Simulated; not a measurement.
# Ba2Ge2Al2H2, LDA: a self-consistent calculation at fixed positions

Program: an electronic-structure code (development build), plane waves with its own PAW datasets. The cell is a crystal's, with a point defect. It was generated, and needn't be a real material.

## Input

Lengths are in Å, energies in eV and positions fractional. Keys for the starting density, mixing and convergence are left out.

```yaml
crystal:
  lattice:
    - [6.616335, 3.742457, -0.004127]
    - [-2.236462, 3.796181, -0.000721]
    - [-0.002045, -0.00218, 5.29084]
  atoms:
    - { symbol: Ba, position: [0.990472, 0.996703, 0.99878] }
    - { symbol: Ge, position: [0.499177, 0.531469, 0.010211] }
    - { symbol: Al, position: [0.363281, 0.000867, 0.492435] }
    - { symbol: Al, position: [0.854301, 0.471832, 0.520587] }
    - { symbol: Ba, position: [0.165752, 0.482733, 0.460504] }
    - { symbol: Ge, position: [0.668913, 0.006329, 0.445457] }
    - { symbol: H, position: [0.312276, 0.016531, 0.889949] }
    - { symbol: H, position: [0.828938, 0.517835, 0.880744] }
kpoints:
  mp_grid: { grid: [3, 4, 4], shift: [0.0, 0.0, 0.0] }
magnetization:
  spin_polarized: false
scf:
  occupations: { method: fermi_dirac }
  lower_state_search: "off"
hamiltonian:
  pseudopotentials: { kind: paw }
  xc: lda
basis:
  ecutwfc: 420
```

## Result

- Free energy: -21042.2034 eV per cell, -2630.2754 eV per atom (its zero depends on the PAW datasets)
- Energy extrapolated to zero smearing: -21042.1241 eV per cell
- Valence electrons: 56
- k-points at the start of the run: 26
- Spin: not polarised

Electrons near each atom are the smooth valence density's integral over a sphere (radii in Å: Ba 1.40, Ge 1.40, Al 1.40, H 0.66). The spheres may overlap, only waves up to 11 Å⁻¹ are summed, and the values aren't ionic charges.

| Atom | Electrons |
|---|---|
| Ba 1 | 7.41 |
| Ge 2 | 12.38 |
| Al 3 | 2.24 |
| Al 4 | 2.33 |
| Ba 5 | 7.75 |
| Ge 6 | 12.91 |
| H 7 | 0.54 |
| H 8 | 0.59 |

Long-wave Fourier components of the smooth valence density, as the integral over the cell of the density times exp(-iG·r), in electrons:

| h k l | d, Å | Re | Im |
|---|---|---|---|
| 1 0 0 | 7.600 | -7.13 | 4.79 |
| 0 0 1 | 5.291 | -1.56 | -5.23 |
| 0 1 0 | 4.405 | 0.40 | 1.03 |
| 1 0 -1 | 4.345 | -5.16 | -6.59 |
| 1 0 1 | 4.340 | -1.25 | -2.23 |
| 1 -1 0 | 3.841 | 5.82 | 13.1 |
| 2 0 0 | 3.800 | 6.09 | -9.42 |
| 1 1 0 | 3.783 | 5.62 | 8.82 |
| 0 1 -1 | 3.386 | -11.5 | 5.02 |
| 0 1 1 | 3.385 | -11.7 | 1.11 |
| 1 -1 -1 | 3.109 | 15.3 | -10.3 |
| 1 -1 1 | 3.108 | 24.6 | -8.01 |
| 2 0 -1 | 3.088 | 23.5 | 10.1 |
| 2 0 1 | 3.085 | 15.0 | 12.2 |

This state isn't known to be the ground state.
